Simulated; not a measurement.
# Be8Sb4, r2SCAN: a self-consistent calculation at fixed positions

Program: an electronic-structure code (development build), plane waves with its own PAW datasets. The cell is a known structure type with other elements put in, at an estimated volume. It was generated, and needn't be a real material.

## Input

Lengths are in Å, energies in eV and positions fractional. Keys for the starting density, mixing and convergence are left out.

```yaml
crystal:
  lattice:
    - [4.956199, 0.0, 0.0]
    - [-2.478099, 4.292199, 0.0]
    - [0.0, 0.0, 8.063917]
  atoms:
    - { symbol: Be, position: [0.83031, 0.66062, 0.25] }
    - { symbol: Be, position: [0.16969, 0.83031, 0.75] }
    - { symbol: Be, position: [0.33938, 0.16969, 0.25] }
    - { symbol: Be, position: [0.16969, 0.33938, 0.75] }
    - { symbol: Be, position: [0.83031, 0.16969, 0.25] }
    - { symbol: Be, position: [0.66062, 0.83031, 0.75] }
    - { symbol: Be, position: [0.0, 0.0, 0.0] }
    - { symbol: Be, position: [0.0, 0.0, 0.5] }
    - { symbol: Sb, position: [0.3333, 0.6667, 0.06161] }
    - { symbol: Sb, position: [0.6666, 0.3333, 0.56161] }
    - { symbol: Sb, position: [0.3333, 0.6667, 0.43839] }
    - { symbol: Sb, position: [0.6667, 0.3334, 0.93839] }
kpoints:
  mp_grid: { grid: [4, 4, 3], shift: [0.0, 0.0, 0.0] }
magnetization:
  spin_polarized: false
scf:
  occupations: { method: fermi_dirac }
  lower_state_search: "off"
hamiltonian:
  pseudopotentials: { kind: paw }
  xc: r2scan
basis:
  ecutwfc: 500
```

## Result

- Free energy: -26734.9468 eV per cell, -2227.9122 eV per atom (its zero depends on the PAW datasets)
- Energy extrapolated to zero smearing: -26734.9066 eV per cell
- Valence electrons: 76
- k-points at the start of the run: 17
- Spin: not polarised

Electrons near each atom are the smooth valence density's integral over a sphere (radii in Å: Be 1.31, Sb 1.40). The spheres may overlap, only waves up to 11 Å⁻¹ are summed, and the values aren't ionic charges.

| Atom | Electrons |
|---|---|
| Be 1 | 1.72 |
| Be 2 | 1.72 |
| Be 3 | 1.72 |
| Be 4 | 1.72 |
| Be 5 | 1.72 |
| Be 6 | 1.72 |
| Be 7 | 1.72 |
| Be 8 | 1.72 |
| Sb 9 | 13.15 |
| Sb 10 | 13.15 |
| Sb 11 | 13.15 |
| Sb 12 | 13.15 |

Long-wave Fourier components of the smooth valence density, as its integral over the cell times exp(-iG·r), in electrons:

| h k l | d, Å | Re | Im |
|---|---|---|---|
| 0 1 0 | 4.292 | -19.3 | 0.00 |
| 1 0 0 | 4.292 | -19.3 | 0.00 |
| 1 -1 0 | 4.292 | -19.3 | -0.01 |
| 0 0 2 | 4.032 | 27.1 | 0.00 |
| 0 1 1 | 3.789 | 12.0 | 0.00 |
| 0 1 -1 | 3.789 | -12.0 | 0.01 |
| 1 0 1 | 3.789 | -12.0 | 0.00 |
| 1 0 -1 | 3.789 | 12.0 | 0.01 |
| 1 -1 1 | 3.789 | 12.0 | 0.00 |
| 1 -1 -1 | 3.789 | -12.0 | 0.00 |
| 0 1 2 | 2.939 | -11.9 | 0.00 |
| 0 1 -2 | 2.939 | -11.9 | 0.01 |
| 1 0 2 | 2.939 | -11.9 | 0.00 |
| 1 0 -2 | 2.939 | -11.9 | -0.01 |

This state isn't known to be the ground state.
